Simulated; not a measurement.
# O10CsZn3Sr2, r2SCAN: a self-consistent calculation at fixed positions

Program: an electronic-structure code (development build), plane waves with its own PAW datasets. The cell is a known structure type with other elements put in, at an estimated volume. It was generated, and needn't be a real material.

## Input

Lengths are in Å, energies in eV and positions fractional. Keys for the starting density, mixing and convergence are left out.

```yaml
crystal:
  lattice:
    - [3.939556, 0.0, 0.0]
    - [0.0, 3.939556, 0.0]
    - [0.0, 0.0, 15.448068]
  atoms:
    - { symbol: O, position: [0.0, 0.5, 0.265] }
    - { symbol: O, position: [0.5, 0.0, 0.265] }
    - { symbol: O, position: [0.0, 0.5, 0.735] }
    - { symbol: O, position: [0.5, 0.0, 0.735] }
    - { symbol: O, position: [0.0, 0.0, 0.4] }
    - { symbol: O, position: [0.0, 0.0, 0.6] }
    - { symbol: Cs, position: [0.5, 0.5, 0.5] }
    - { symbol: O, position: [0.0, 0.5, 0.0] }
    - { symbol: O, position: [0.5, 0.0, 0.0] }
    - { symbol: Zn, position: [0.0, 0.0, 0.0] }
    - { symbol: Zn, position: [0.0, 0.0, 0.2887] }
    - { symbol: Zn, position: [0.0, 0.0, 0.7113] }
    - { symbol: Sr, position: [0.5, 0.5, 0.1461] }
    - { symbol: Sr, position: [0.5, 0.5, 0.8539] }
    - { symbol: O, position: [0.0, 0.0, 0.129] }
    - { symbol: O, position: [0.0, 0.0, 0.871] }
kpoints:
  mp_grid: { grid: [5, 5, 2], shift: [0.0, 0.0, 0.5] }
magnetization:
  spin_polarized: false
scf:
  occupations: { method: fermi_dirac }
  lower_state_search: "off"
hamiltonian:
  pseudopotentials: { kind: paw }
  xc: r2scan
basis:
  ecutwfc: 500
```

## Result

- Free energy: -28447.3177 eV per cell, -1777.9574 eV per atom (its zero depends on the PAW datasets)
- Energy extrapolated to zero smearing: -28446.9156 eV per cell
- Valence electrons: 125
- k-points at the start of the run: 6
- Spin: not polarised

Electrons near each atom are the smooth valence density's integral over a sphere (radii in Å: O 0.95, Cs 1.40, Zn 1.40, Sr 1.40). The spheres may overlap, only waves up to 11 Å⁻¹ are summed, and the values aren't ionic charges.

| Atom | Electrons |
|---|---|
| O 1 | 5.50 |
| O 2 | 5.50 |
| O 3 | 5.50 |
| O 4 | 5.50 |
| O 5 | 5.49 |
| O 6 | 5.49 |
| Cs 7 | 6.69 |
| O 8 | 5.52 |
| O 9 | 5.52 |
| Zn 10 | 12.15 |
| Zn 11 | 12.28 |
| Zn 12 | 12.28 |
| Sr 13 | 7.98 |
| Sr 14 | 7.98 |
| O 15 | 5.48 |
| O 16 | 5.48 |

Long-wave Fourier components of the smooth valence density, as its integral over the cell times exp(-iG·r), in electrons:

| h k l | d, Å | Re | Im |
|---|---|---|---|
| 0 0 1 | 15.448 | 17.4 | 0.00 |
| 0 0 2 | 7.724 | -13.8 | 0.00 |
| 0 0 3 | 5.149 | 16.7 | 0.00 |
| 0 1 0 | 3.940 | 31.7 | 0.00 |
| 1 0 0 | 3.940 | 31.7 | 0.00 |
| 0 0 4 | 3.862 | 24.5 | 0.00 |
| 0 1 1 | 3.817 | 0.85 | 0.00 |
| 0 1 -1 | 3.817 | 0.85 | 0.00 |
| 1 0 1 | 3.817 | 0.85 | 0.00 |
| 1 0 -1 | 3.817 | 0.85 | 0.00 |
| 0 1 2 | 3.509 | -5.31 | 0.00 |
| 0 1 -2 | 3.509 | -5.31 | 0.00 |
| 1 0 2 | 3.509 | -5.31 | 0.00 |
| 1 0 -2 | 3.509 | -5.31 | 0.00 |

This state isn't known to be the ground state.
